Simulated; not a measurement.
# Si2Ni2Ce, a composed functional +U: a self-consistent calculation at fixed positions

Program: an electronic-structure code (development build), plane waves with its own PAW datasets. The cell is a known structure type with other elements put in, then strained and with its atoms displaced. It was generated, and needn't be a real material.

## Input

Lengths are in Å, energies in eV and positions fractional. Keys for the starting density, mixing and convergence are left out.

```yaml
crystal:
  lattice:
    - [0.031157, 3.977871, -0.05507]
    - [3.942405, 0.031157, 0.001312]
    - [1.985199, 2.070935, -4.846652]
  atoms:
    - { symbol: Si, position: [0.383616, 0.357404, 0.232708] }
    - { symbol: Si, position: [0.631274, 0.627766, 0.739768] }
    - { symbol: Ni, position: [0.740201, 0.251608, 0.499947] }
    - { symbol: Ni, position: [0.254046, 0.751792, 0.497635] }
    - { symbol: Ce, position: [0.998118, 0.989787, 0.993406] }
kpoints:
  mp_grid: { grid: [5, 5, 4], shift: [0.5, 0.5, 0.5] }
magnetization:
  spin_polarized: false
scf:
  occupations: { method: fermi_dirac }
hamiltonian:
  pseudopotentials: { kind: paw }
  xc: { exchange: { rpbe: 0.23, rpw86: 0.77 }, correlation: pbesol }
  hubbard:
    projectors: all-electron-ortho-atomic
    sites: [{ species: Ce, l: f, u_eff: 6.82 }]
basis:
  ecutwfc: 420
```

## Result

- Free energy: -19664.0340 eV per cell, -3932.8068 eV per atom (its zero depends on the PAW datasets)
- Energy extrapolated to zero smearing: -19663.9584 eV per cell
- Valence electrons: 56
- k-points at the start of the run: 50
- Spin: not polarised

Electrons near each atom are the smooth valence density's integral over a sphere (radii in Å: Si 1.40, Ni 1.38, Ce 1.40). The spheres may overlap, only waves up to 11 Å⁻¹ are summed, and the values aren't ionic charges.

| Atom | Electrons |
|---|---|
| Si 1 | 3.78 |
| Si 2 | 3.88 |
| Ni 3 | 18.00 |
| Ni 4 | 18.01 |
| Ce 5 | 9.35 |

Eigenvalues of the Hubbard occupation matrices (for one spin):

- Ce 5 4f: 0.01 0.01 0.01 0.01 0.01 0.01 0.28

Long-wave Fourier components of the smooth valence density, as its integral over the cell times exp(-iG·r), in electrons:

| h k l | d, Å | Re | Im |
|---|---|---|---|
| 0 0 1 | 4.818 | -24.0 | 0.10 |
| 1 0 1 | 3.712 | 4.63 | 0.26 |
| 0 1 0 | 3.650 | 3.71 | 0.28 |
| 0 1 1 | 3.647 | 3.52 | 0.28 |
| 1 0 0 | 3.640 | 2.22 | 0.17 |
| 1 1 1 | 2.822 | -20.7 | 0.24 |
| 1 -1 0 | 2.778 | -20.7 | -1.14 |
| 1 0 2 | 2.533 | 3.20 | 0.37 |
| 0 1 -1 | 2.491 | 3.60 | 0.05 |
| 0 1 2 | 2.489 | 3.25 | 0.59 |
| 1 0 -1 | 2.466 | 4.84 | -0.17 |
| 1 1 2 | 2.455 | 27.3 | 1.01 |
| 1 -1 1 | 2.428 | 26.9 | 0.86 |
| 1 1 0 | 2.415 | 26.7 | 0.37 |

This state isn't known to be the ground state.
